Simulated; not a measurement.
# Zn2S4Br6, PBE: a self-consistent calculation at fixed positions

Program: an electronic-structure code (development build), plane waves with its own PAW datasets. The cell is a known structure type with other elements put in, at an estimated volume. It was generated, and needn't be a real material.

## Input

Lengths are in Å, energies in eV and positions fractional. Keys for the starting density, mixing and convergence are left out.

```yaml
crystal:
  lattice:
    - [0.0, 4.416896, 0.0]
    - [8.25934, -2.208448, 0.0]
    - [3.583323, 0.0, -8.441765]
  atoms:
    - { symbol: Zn, position: [0.1356, 0.2712, 0.9572] }
    - { symbol: Zn, position: [0.8644, 0.7288, 0.0428] }
    - { symbol: S, position: [0.1924, 0.3848, 0.3167] }
    - { symbol: S, position: [0.8076, 0.6152, 0.6833] }
    - { symbol: Br, position: [0.5954, 0.1908, 0.3527] }
    - { symbol: Br, position: [0.4046, 0.8092, 0.6473] }
    - { symbol: Br, position: [0.6886, 0.3772, 0.5752] }
    - { symbol: Br, position: [0.3114, 0.6228, 0.4248] }
    - { symbol: Br, position: [0.0564, 0.1128, 0.6028] }
    - { symbol: Br, position: [0.9436, 0.8872, 0.3972] }
    - { symbol: S, position: [0.5215, 0.043, 0.7658] }
    - { symbol: S, position: [0.4785, 0.957, 0.2342] }
kpoints:
  mp_grid: { grid: [4, 3, 2], shift: [0.0, 0.0, 0.5] }
magnetization:
  spin_polarized: false
scf:
  occupations: { method: fermi_dirac }
  lower_state_search: "off"
hamiltonian:
  pseudopotentials: { kind: paw }
  xc: pbe
basis:
  ecutwfc: 420
```

## Result

- Free energy: -26933.6344 eV per cell, -2244.4695 eV per atom (its zero depends on the PAW datasets)
- Energy extrapolated to zero smearing: -26933.4884 eV per cell
- Valence electrons: 90
- k-points at the start of the run: 12
- Spin: not polarised

Electrons near each atom are the smooth valence density's integral over a sphere (radii in Å: Zn 1.40, S 1.32, Br 1.40). The spheres may overlap, only waves up to 11 Å⁻¹ are summed, and the values aren't ionic charges.

| Atom | Electrons |
|---|---|
| Zn 1 | 10.74 |
| Zn 2 | 10.74 |
| S 3 | 5.03 |
| S 4 | 5.03 |
| Br 5 | 5.98 |
| Br 6 | 5.98 |
| Br 7 | 6.00 |
| Br 8 | 6.00 |
| Br 9 | 6.02 |
| Br 10 | 6.02 |
| S 11 | 5.02 |
| S 12 | 5.02 |

Long-wave Fourier components of the smooth valence density, as its integral over the cell times exp(-iG·r), in electrons:

| h k l | d, Å | Re | Im |
|---|---|---|---|
| 0 0 1 | 8.442 | -9.93 | 0.00 |
| 0 1 0 | 7.603 | 4.13 | 0.00 |
| 0 1 1 | 7.225 | 1.00 | 0.00 |
| 0 1 -1 | 4.794 | -3.14 | 0.00 |
| 0 1 2 | 4.514 | 3.10 | 0.00 |
| 1 0 0 | 4.242 | 5.69 | 0.00 |
| 1 -1 0 | 4.242 | 5.69 | 0.00 |
| 0 0 2 | 4.221 | 9.14 | 0.00 |
| 0 2 1 | 4.121 | -9.23 | 0.00 |
| 1 0 1 | 3.967 | 9.52 | 0.00 |
| 1 -1 -1 | 3.967 | 9.52 | 0.00 |
| 0 2 0 | 3.801 | -15.6 | 0.00 |
| 1 0 -1 | 3.635 | 11.7 | 0.00 |
| 1 -1 1 | 3.635 | 11.7 | 0.00 |

This state isn't known to be the ground state.
